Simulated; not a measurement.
# O8Ga2As2, a composed functional: a self-consistent calculation at fixed positions

Program: an electronic-structure code (development build), plane waves with its own PAW datasets. The cell is a known structure type with other elements put in, at an estimated volume. It was generated, and needn't be a real material.

## Input

Lengths are in Å, energies in eV and positions fractional. Keys for the starting density, mixing and convergence are left out.

```yaml
crystal:
  lattice:
    - [3.564452, 3.551597, 0.0]
    - [3.564452, -3.551597, 0.0]
    - [0.0, 0.0, -7.016475]
  atoms:
    - { symbol: O, position: [0.228, 0.176, 0.813] }
    - { symbol: O, position: [0.772, 0.824, 0.313] }
    - { symbol: O, position: [0.176, 0.228, 0.187] }
    - { symbol: O, position: [0.824, 0.772, 0.687] }
    - { symbol: O, position: [0.612, 0.27, 0.031] }
    - { symbol: O, position: [0.388, 0.73, 0.531] }
    - { symbol: O, position: [0.27, 0.612, 0.969] }
    - { symbol: O, position: [0.73, 0.388, 0.469] }
    - { symbol: Ga, position: [0.186, 0.814, 0.75] }
    - { symbol: Ga, position: [0.814, 0.186, 0.25] }
    - { symbol: As, position: [0.316, 0.316, 0.0] }
    - { symbol: As, position: [0.684, 0.684, 0.5] }
kpoints:
  mp_grid: { grid: [4, 4, 3], shift: [0.5, 0.5, 0.0] }
magnetization:
  spin_polarized: false
scf:
  occupations: { method: fermi_dirac }
  lower_state_search: "off"
hamiltonian:
  pseudopotentials: { kind: paw }
  xc: { exchange: rpbe, correlation: pbe }
basis:
  ecutwfc: 420
```

## Result

- Free energy: -21847.2596 eV per cell, -1820.6050 eV per atom (its zero depends on the PAW datasets)
- Energy extrapolated to zero smearing: -21847.2596 eV per cell
- Valence electrons: 104
- k-points at the start of the run: 12
- Spin: not polarised

Electrons near each atom are the smooth valence density's integral over a sphere (radii in Å: O 0.95, Ga 1.40, As 1.40). The spheres may overlap, only waves up to 11 Å⁻¹ are summed, and the values aren't ionic charges.

| Atom | Electrons |
|---|---|
| O 1 | 6.01 |
| O 2 | 6.01 |
| O 3 | 6.01 |
| O 4 | 6.01 |
| O 5 | 6.07 |
| O 6 | 6.07 |
| O 7 | 6.07 |
| O 8 | 6.07 |
| Ga 9 | 12.81 |
| Ga 10 | 12.81 |
| As 11 | 19.56 |
| As 12 | 19.56 |

Long-wave Fourier components of the smooth valence density, as its integral over the cell times exp(-iG·r), in electrons:

| h k l | d, Å | Re | Im |
|---|---|---|---|
| 0 1 0 | 5.032 | -4.80 | 0.00 |
| 1 0 0 | 5.032 | -4.80 | 0.00 |
| 1 0 1 | 4.089 | 22.9 | -32.0 |
| 1 0 -1 | 4.089 | -22.9 | -32.0 |
| 0 1 1 | 4.089 | -22.9 | -32.0 |
| 0 1 -1 | 4.089 | 22.9 | -32.0 |
| 1 1 0 | 3.564 | 3.03 | 0.00 |
| 1 -1 0 | 3.552 | 15.9 | 0.00 |
| 0 0 2 | 3.508 | 6.51 | 0.00 |
| 1 1 1 | 3.178 | 0.00 | 23.2 |
| 1 1 -1 | 3.178 | 0.00 | 23.2 |
| 1 -1 1 | 3.169 | 15.6 | 0.00 |
| 1 -1 -1 | 3.169 | -15.6 | 0.00 |
| 1 0 2 | 2.878 | -25.6 | 0.20 |

This state isn't known to be the ground state.
